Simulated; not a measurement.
# Pr2Ir2AlC, PBE: a self-consistent calculation at fixed positions

Program: an electronic-structure code (development build), plane waves with its own PAW datasets. The cell is a known structure type with other elements put in, then strained and with its atoms displaced. It was generated, and needn't be a real material.

## Input

Lengths are in Å, energies in eV and positions fractional. Keys for the starting density, mixing and convergence are left out.

```yaml
crystal:
  lattice:
    - [-2.085938, 2.987726, 4.437428]
    - [4.184217, 0.011679, -0.002313]
    - [2.103234, 2.952254, -4.404825]
  atoms:
    - { symbol: Pr, position: [0.179728, 0.699436, 0.800583] }
    - { symbol: Pr, position: [0.831437, 0.311405, 0.215753] }
    - { symbol: Ir, position: [0.313939, 0.059839, 0.303421] }
    - { symbol: Ir, position: [0.73264, 0.964661, 0.714185] }
    - { symbol: Al, position: [0.520045, 0.492741, 0.471786] }
    - { symbol: C, position: [0.016918, 0.989737, 0.024511] }
kpoints:
  mp_grid: { grid: [4, 5, 4], shift: [0.5, 0.0, 0.5] }
magnetization:
  spin_polarized: false
scf:
  occupations: { method: fermi_dirac }
  lower_state_search: "off"
hamiltonian:
  pseudopotentials: { kind: paw }
  xc: pbe
basis:
  ecutwfc: 420
```

## Result

- Free energy: -38528.1629 eV per cell, -6421.3605 eV per atom (its zero depends on the PAW datasets)
- Energy extrapolated to zero smearing: -38527.7592 eV per cell
- Valence electrons: 67
- k-points at the start of the run: 40
- Spin: not polarised

Electrons near each atom are the smooth valence density's integral over a sphere (radii in Å: Pr 1.40, Ir 1.40, Al 1.40, C 1.06). The spheres may overlap, only waves up to 11 Å⁻¹ are summed, and the values aren't ionic charges.

| Atom | Electrons |
|---|---|
| Pr 1 | 10.51 |
| Pr 2 | 10.54 |
| Ir 3 | 16.93 |
| Ir 4 | 16.70 |
| Al 5 | 3.13 |
| C 6 | 4.57 |

Long-wave Fourier components of the smooth valence density, as its integral over the cell times exp(-iG·r), in electrons:

| h k l | d, Å | Re | Im |
|---|---|---|---|
| 1 0 0 | 4.955 | 3.10 | 0.61 |
| 0 0 1 | 4.905 | -1.27 | -0.66 |
| 1 0 -1 | 4.420 | 18.3 | -2.93 |
| 1 -1 -1 | 3.784 | 19.0 | -0.22 |
| 0 1 0 | 3.780 | 19.5 | -1.50 |
| 0 1 1 | 3.430 | -22.1 | 2.77 |
| 1 -1 0 | 3.412 | -8.64 | -0.70 |
| 1 0 1 | 2.970 | -3.15 | 1.95 |
| 1 1 0 | 2.717 | -0.27 | 1.58 |
| 2 -1 -1 | 2.710 | 9.83 | -0.56 |
| 1 -1 -2 | 2.703 | -0.29 | 0.46 |
| 0 1 -1 | 2.691 | 10.4 | 0.58 |
| 2 0 -1 | 2.651 | -10.6 | 1.03 |
| 1 0 -2 | 2.628 | -11.0 | 0.18 |

This state isn't known to be the ground state.
